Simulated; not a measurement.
# Mn2Br6Rb2, a composed functional: a self-consistent calculation at fixed positions

Program: an electronic-structure code (development build), plane waves with its own PAW datasets. The cell is a slab in vacuum. It was generated, and needn't be a real material.

## Input

Lengths are in Å, energies in eV and positions fractional. Keys for the starting density, mixing and convergence are left out.

```yaml
crystal:
  lattice:
    - [7.660524, 0.0, 0.0]
    - [0.167262, -6.12042, 0.0]
    - [0.0, 0.0, 21.34681354]
  atoms:
    - { symbol: Mn, position: [0.249712, 0.005613, 0.51201219], spin: -4.5 }
    - { symbol: Mn, position: [0.30586, 0.503524, 0.51565514], spin: 4.5 }
    - { symbol: Br, position: [0.478906, 0.234094, 0.54011638] }
    - { symbol: Br, position: [0.238009, 0.74583, 0.60181411] }
    - { symbol: Br, position: [0.99297, 0.324209, 0.53427081] }
    - { symbol: Br, position: [0.971385, 0.755642, 0.45644591] }
    - { symbol: Br, position: [0.26877, 0.218105, 0.39818589] }
    - { symbol: Br, position: [0.4983, 0.748735, 0.43125681] }
    - { symbol: Rb, position: [0.719126, 0.727528, 0.58291184] }
    - { symbol: Rb, position: [0.769472, 0.274687, 0.41248281] }
kpoints:
  mp_grid: { grid: [3, 3, 1], shift: [0.5, 0.0, 0.0] }
magnetization:
  spin_polarized: true
scf:
  occupations: { method: fermi_dirac }
hamiltonian:
  pseudopotentials: { kind: paw }
  xc: { exchange: r2scan, correlation: pbesol }
efield:
  axis: 3
  dipole_correction: true
basis:
  ecutwfc: 500
```

## Result

- Free energy: -31192.6463 eV per cell, -3119.2646 eV per atom (its zero depends on the PAW datasets)
- Energy extrapolated to zero smearing: -31192.6463 eV per cell
- Valence electrons: 90
- k-points at the start of the run: 5
- Spin: collinear
- Total spin moment of the cell: about 0.0 μB

Electrons near each atom are the smooth valence density's integral over a sphere (radii in Å: Mn 1.40, Br 1.40, Rb 1.40). The spheres may overlap, only waves up to 11 Å⁻¹ are summed, and the values aren't ionic charges. The spin moments are the program's own, from other spheres that don't overlap.

| Atom | Electrons | Spin moment, μB |
|---|---|---|
| Mn 1 | 13.93 | -4.25 |
| Mn 2 | 14.23 | 4.02 |
| Br 3 | 6.46 | 0.02 |
| Br 4 | 6.25 | 0.01 |
| Br 5 | 6.20 | 0.00 |
| Br 6 | 6.14 | -0.01 |
| Br 7 | 6.12 | -0.01 |
| Br 8 | 6.10 | 0.01 |
| Rb 9 | 7.46 | 0.00 |
| Rb 10 | 7.46 | 0.00 |

Long-wave Fourier components of the smooth valence density, as its integral over the cell times exp(-iG·r), in electrons:

| h k l | d, Å | Re | Im |
|---|---|---|---|
| 0 0 1 | 21.347 | -82.1 | 0.65 |
| 0 0 2 | 10.673 | 61.8 | -2.01 |
| 1 0 0 | 7.658 | -5.42 | -23.9 |
| 1 0 1 | 7.208 | 7.75 | 22.9 |
| 1 0 -1 | 7.208 | 1.97 | 23.3 |
| 0 0 3 | 7.116 | -36.9 | 4.39 |
| 1 0 2 | 6.222 | -8.81 | -20.8 |
| 1 0 -2 | 6.222 | 2.05 | -22.1 |
| 0 1 0 | 6.120 | -2.96 | 0.63 |
| 0 1 1 | 5.883 | -4.46 | -1.72 |
| 0 1 -1 | 5.883 | 9.99 | 1.18 |
| 0 0 4 | 5.337 | 16.0 | -7.56 |
| 0 1 2 | 5.309 | 7.96 | 1.80 |
| 0 1 -2 | 5.309 | -12.3 | -3.17 |

This state isn't known to be the ground state.
